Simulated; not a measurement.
# H4SbP5Al3, r2SCAN: a self-consistent calculation at fixed positions

Program: an electronic-structure code (development build), plane waves with its own PAW datasets. The cell is a stack of two films. It was generated, and needn't be a real material.

## Input

Lengths are in Å, energies in eV and positions fractional. Keys for the starting density, mixing and convergence are left out.

```yaml
crystal:
  lattice:
    - [4.101599, 0.011162, 0.018984]
    - [2.041133, -3.534655, 0.035319]
    - [0.07712, -0.121151, 16.926105]
  atoms:
    - { symbol: H, position: [0.199743, 0.711309, 0.112191] }
    - { symbol: H, position: [0.164121, 0.761636, 0.408023] }
    - { symbol: Sb, position: [0.864141, 0.378341, 0.054766] }
    - { symbol: P, position: [0.806597, 0.401521, 0.153929] }
    - { symbol: P, position: [0.526887, 0.04808, 0.375292] }
    - { symbol: H, position: [0.855731, 0.405756, 0.317247] }
    - { symbol: H, position: [0.533767, 0.019576, 0.218184] }
    - { symbol: Al, position: [0.26672, 0.145029, 0.542311] }
    - { symbol: Al, position: [0.593128, 0.534791, 0.698517] }
    - { symbol: Al, position: [0.959131, 0.831598, 0.881018] }
    - { symbol: P, position: [0.5574, 0.561957, 0.583197] }
    - { symbol: P, position: [0.916967, 0.846609, 0.751001] }
    - { symbol: P, position: [0.307699, 0.161978, 0.933485] }
kpoints:
  mp_grid: { grid: [5, 5, 1], shift: [0.5, 0.0, 0.5] }
magnetization:
  spin_polarized: false
scf:
  occupations: { method: fermi_dirac }
  lower_state_search: "off"
hamiltonian:
  pseudopotentials: { kind: paw }
  xc: r2scan
basis:
  ecutwfc: 500
```

## Result

- Free energy: -11961.9400 eV per cell, -920.1492 eV per atom (its zero depends on the PAW datasets)
- Energy extrapolated to zero smearing: -11961.8755 eV per cell
- Valence electrons: 53
- k-points at the start of the run: 13
- Spin: not polarised

Electrons near each atom are the smooth valence density's integral over a sphere (radii in Å: H 0.66, Sb 1.40, P 1.39, Al 1.40). The spheres may overlap, only waves up to 11 Å⁻¹ are summed, and the values aren't ionic charges.

| Atom | Electrons |
|---|---|
| H 1 | 0.52 |
| H 2 | 0.47 |
| Sb 3 | 14.02 |
| P 4 | 6.08 |
| P 5 | 3.74 |
| H 6 | 0.43 |
| H 7 | 0.46 |
| Al 8 | 1.97 |
| Al 9 | 2.52 |
| Al 10 | 2.18 |
| P 11 | 4.95 |
| P 12 | 4.68 |
| P 13 | 4.51 |

Long-wave Fourier components of the smooth valence density, as its integral over the cell times exp(-iG·r), in electrons:

| h k l | d, Å | Re | Im |
|---|---|---|---|
| 0 0 1 | 16.924 | 11.6 | -0.84 |
| 0 0 2 | 8.462 | 9.10 | -8.91 |
| 0 0 3 | 5.641 | 5.63 | -9.65 |
| 0 0 4 | 4.231 | -2.89 | -8.06 |
| 1 0 0 | 3.558 | 4.40 | 9.38 |
| 1 1 0 | 3.540 | -0.60 | -10.9 |
| 0 1 0 | 3.540 | -6.59 | -6.74 |
| 1 0 1 | 3.482 | 13.1 | 4.88 |
| 1 0 -1 | 3.481 | 6.46 | 6.69 |
| 1 1 1 | 3.476 | -6.79 | -7.48 |
| 0 1 1 | 3.475 | -11.5 | -5.55 |
| 0 1 -1 | 3.455 | -0.34 | -11.1 |
| 1 1 -1 | 3.455 | 4.63 | -10.1 |
| 0 0 5 | 3.385 | -0.28 | -0.31 |

This state isn't known to be the ground state.
